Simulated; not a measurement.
# Sb2Te2S, PBE: a self-consistent calculation at fixed positions

Program: an electronic-structure code (development build), plane waves with its own PAW datasets. The cell is a known structure type with other elements put in, at an estimated volume. It was generated, and needn't be a real material.

## Input

Lengths are in Å, energies in eV and positions fractional. Keys for the starting density, mixing and convergence are left out.

```yaml
crystal:
  lattice:
    - [2.086647, 3.614174, 0.0]
    - [-2.086647, 3.614174, 0.0]
    - [0.0, -2.409449, 9.943958]
  atoms:
    - { symbol: Sb, position: [0.3942, 0.3942, 0.1826] }
    - { symbol: Sb, position: [0.6058, 0.6058, 0.8174] }
    - { symbol: Te, position: [0.7854, 0.7854, 0.3562] }
    - { symbol: Te, position: [0.2146, 0.2146, 0.6438] }
    - { symbol: S, position: [0.0, 0.0, 0.0] }
kpoints:
  mp_grid: { grid: [5, 5, 2], shift: [0.0, 0.0, 0.0] }
magnetization:
  spin_polarized: false
scf:
  occupations: { method: fermi_dirac }
  lower_state_search: "off"
hamiltonian:
  pseudopotentials: { kind: paw }
  xc: pbe
basis:
  ecutwfc: 420
```

## Result

- Free energy: -27831.7153 eV per cell, -5566.3431 eV per atom (its zero depends on the PAW datasets)
- Energy extrapolated to zero smearing: -27831.7100 eV per cell
- Valence electrons: 68
- k-points at the start of the run: 18
- Spin: not polarised

Electrons near each atom are the smooth valence density's integral over a sphere (radii in Å: Sb 1.40, Te 1.40, S 1.32). The spheres may overlap, only waves up to 11 Å⁻¹ are summed, and the values aren't ionic charges.

| Atom | Electrons |
|---|---|
| Sb 1 | 12.87 |
| Sb 2 | 12.87 |
| Te 3 | 14.06 |
| Te 4 | 14.06 |
| S 5 | 5.15 |

Long-wave Fourier components of the smooth valence density, as its integral over the cell times exp(-iG·r), in electrons:

| h k l | d, Å | Re | Im |
|---|---|---|---|
| 0 0 1 | 9.944 | -1.50 | 0.00 |
| 0 0 2 | 4.972 | -17.2 | 0.00 |
| 0 1 0 | 3.588 | -7.66 | 0.00 |
| 1 0 0 | 3.588 | -7.66 | 0.00 |
| 1 1 -1 | 3.588 | -7.66 | 0.00 |
| 0 1 -1 | 3.513 | -11.1 | 0.00 |
| 1 0 -1 | 3.513 | -11.1 | 0.00 |
| 1 1 0 | 3.513 | -11.1 | 0.00 |
| 0 0 3 | 3.315 | 3.47 | 0.00 |
| 0 1 1 | 3.252 | -0.97 | 0.00 |
| 1 0 1 | 3.252 | -0.97 | 0.00 |
| 1 1 -2 | 3.252 | -0.97 | 0.00 |
| 0 1 -2 | 3.091 | 37.7 | 0.00 |
| 1 0 -2 | 3.091 | 37.7 | 0.00 |

This state isn't known to be the ground state.
